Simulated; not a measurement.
# BiRbF6, PBE: a self-consistent calculation at fixed positions

Program: an electronic-structure code (development build), plane waves with its own PAW datasets. The cell is strained, with displaced atoms. It was generated, and needn't be a real material.

## Input

Lengths are in Å, energies in eV and positions fractional. Keys for the starting density, mixing and convergence are left out.

```yaml
crystal:
  lattice:
    - [3.81738, 2.23855, 2.607603]
    - [-3.811778, 2.250874, 2.588955]
    - [0.013474, -4.464625, 2.577276]
  atoms:
    - { symbol: Bi, position: [0.993213, 0.984574, 0.976792] }
    - { symbol: Rb, position: [0.507481, 0.504592, 0.519799] }
    - { symbol: F, position: [0.695004, 0.760116, 0.062387] }
    - { symbol: F, position: [0.128859, 0.727704, 0.796338] }
    - { symbol: F, position: [0.755377, 0.112118, 0.726616] }
    - { symbol: F, position: [0.288054, 0.218787, 0.905837] }
    - { symbol: F, position: [0.873594, 0.283711, 0.215449] }
    - { symbol: F, position: [0.209892, 0.907698, 0.270898] }
kpoints:
  mp_grid: { grid: [4, 4, 4], shift: [0.5, 0.5, 0.5] }
magnetization:
  spin_polarized: false
scf:
  occupations: { method: fermi_dirac }
  lower_state_search: "off"
hamiltonian:
  pseudopotentials: { kind: paw }
  xc: pbe
basis:
  ecutwfc: 420
```

## Result

- Free energy: -20513.0016 eV per cell, -2564.1252 eV per atom (its zero depends on the PAW datasets)
- Energy extrapolated to zero smearing: -20513.0016 eV per cell
- Valence electrons: 66
- k-points at the start of the run: 32
- Spin: not polarised

Electrons near each atom are the smooth valence density's integral over a sphere (radii in Å: Bi 1.40, Rb 1.40, F 0.96). The spheres may overlap, only waves up to 11 Å⁻¹ are summed, and the values aren't ionic charges.

| Atom | Electrons |
|---|---|
| Bi 1 | 14.25 |
| Rb 2 | 7.45 |
| F 3 | 6.73 |
| F 4 | 6.87 |
| F 5 | 6.76 |
| F 6 | 6.75 |
| F 7 | 6.70 |
| F 8 | 6.78 |

Long-wave Fourier components of the smooth valence density, as its integral over the cell times exp(-iG·r), in electrons:

| h k l | d, Å | Re | Im |
|---|---|---|---|
| 0 0 1 | 5.063 | 17.5 | 3.34 |
| 1 0 0 | 5.060 | 11.8 | 0.74 |
| 0 1 0 | 5.047 | 14.4 | 0.72 |
| 0 1 -1 | 3.864 | 13.1 | 0.80 |
| 1 0 -1 | 3.853 | 11.5 | 0.91 |
| 1 -1 0 | 3.814 | 10.1 | -1.98 |
| 1 1 0 | 3.373 | 16.9 | -0.50 |
| 1 0 1 | 3.356 | 14.0 | -0.68 |
| 0 1 1 | 3.341 | 13.7 | 2.96 |
| 1 1 -1 | 3.087 | 11.8 | -0.21 |
| 1 -1 1 | 3.055 | 9.52 | 0.68 |
| 1 -1 -1 | 3.038 | 12.1 | -1.67 |
| 1 1 1 | 2.591 | -20.5 | 0.54 |
| 0 0 2 | 2.532 | -3.41 | 2.66 |

This state isn't known to be the ground state.
